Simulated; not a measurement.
# Tb2F2O4H4, PBE: a self-consistent calculation at fixed positions

Program: an electronic-structure code (development build), plane waves with its own PAW datasets. The cell is a known structure type with other elements put in, then strained and with its atoms displaced. It was generated, and needn't be a real material.

## Input

Lengths are in Å, energies in eV and positions fractional. Keys for the starting density, mixing and convergence are left out.

```yaml
crystal:
  lattice:
    - [5.728739, -0.002016, 0.013974]
    - [-0.001216, 3.452218, 0.006014]
    - [-2.135008, 0.010885, 5.773897]
  atoms:
    - { symbol: Tb, position: [0.292933, 0.245501, 0.125061], spin: 6.0 }
    - { symbol: Tb, position: [0.693926, 0.737887, 0.874325], spin: 6.0 }
    - { symbol: F, position: [0.239625, 0.746205, 0.429414] }
    - { symbol: F, position: [0.765251, 0.249951, 0.571255] }
    - { symbol: O, position: [0.09956, 0.741163, 0.913531] }
    - { symbol: O, position: [0.900143, 0.22838, 0.080759] }
    - { symbol: H, position: [0.116502, 0.752482, 0.775659] }
    - { symbol: H, position: [0.885531, 0.229859, 0.231735] }
    - { symbol: O, position: [0.557523, 0.756152, 0.164994] }
    - { symbol: O, position: [0.43646, 0.236479, 0.844911] }
    - { symbol: H, position: [0.691845, 0.738029, 0.300789] }
    - { symbol: H, position: [0.324413, 0.255447, 0.692489] }
kpoints:
  mp_grid: { grid: [4, 5, 3], shift: [0.5, 0.0, 0.0] }
magnetization:
  spin_polarized: true
scf:
  occupations: { method: methfessel_paxton, width: 0.0204 }
hamiltonian:
  pseudopotentials: { kind: paw }
  xc: pbe
basis:
  ecutwfc: 420
```

## Result

- Free energy: -23847.7743 eV per cell, -1987.3145 eV per atom (its zero depends on the PAW datasets)
- Energy extrapolated to zero smearing: -23847.7743 eV per cell
- Valence electrons: 80
- k-points at the start of the run: 30
- Spin: collinear
- Total spin moment of the cell: about 12.0 μB

Electrons near each atom are the smooth valence density's integral over a sphere (radii in Å: Tb 1.40, F 0.96, O 0.95, H 0.66). The spheres may overlap, only waves up to 11 Å⁻¹ are summed, and the values aren't ionic charges. The spin moments are the program's own, from other spheres that don't overlap.

| Atom | Electrons | Spin moment, μB |
|---|---|---|
| Tb 1 | 17.09 | 5.80 |
| Tb 2 | 17.04 | 5.80 |
| F 3 | 6.66 | 0.00 |
| F 4 | 6.66 | 0.00 |
| O 5 | 6.06 | 0.00 |
| O 6 | 6.00 | 0.01 |
| H 7 | 1.29 | 0.00 |
| H 8 | 1.06 | 0.00 |
| O 9 | 6.03 | 0.01 |
| O 10 | 6.03 | 0.01 |
| H 11 | 1.17 | 0.00 |
| H 12 | 1.13 | 0.00 |

Long-wave Fourier components of the smooth valence density, as its integral over the cell times exp(-iG·r), in electrons:

| h k l | d, Å | Re | Im |
|---|---|---|---|
| 0 0 1 | 5.779 | 26.1 | 0.04 |
| 1 0 0 | 5.378 | -9.31 | -0.57 |
| 1 0 -1 | 4.859 | 12.2 | -0.03 |
| 0 1 0 | 3.452 | 0.27 | 0.04 |
| 1 0 1 | 3.396 | -18.5 | -0.70 |
| 1 0 -2 | 3.015 | 13.6 | 0.89 |
| 0 1 1 | 2.968 | -8.01 | -1.39 |
| 0 1 -1 | 2.959 | 8.74 | 0.81 |
| 1 1 0 | 2.906 | -8.85 | -1.58 |
| 1 -1 0 | 2.904 | 8.95 | 0.48 |
| 0 0 2 | 2.889 | 5.70 | 0.40 |
| 2 0 -1 | 2.841 | -4.83 | -1.57 |
| 1 -1 -1 | 2.818 | 14.4 | 0.33 |
| 1 1 -1 | 2.811 | -15.5 | -0.79 |

This state isn't known to be the ground state. An open f shell has many self-consistent states, and a run often ends in a higher one.
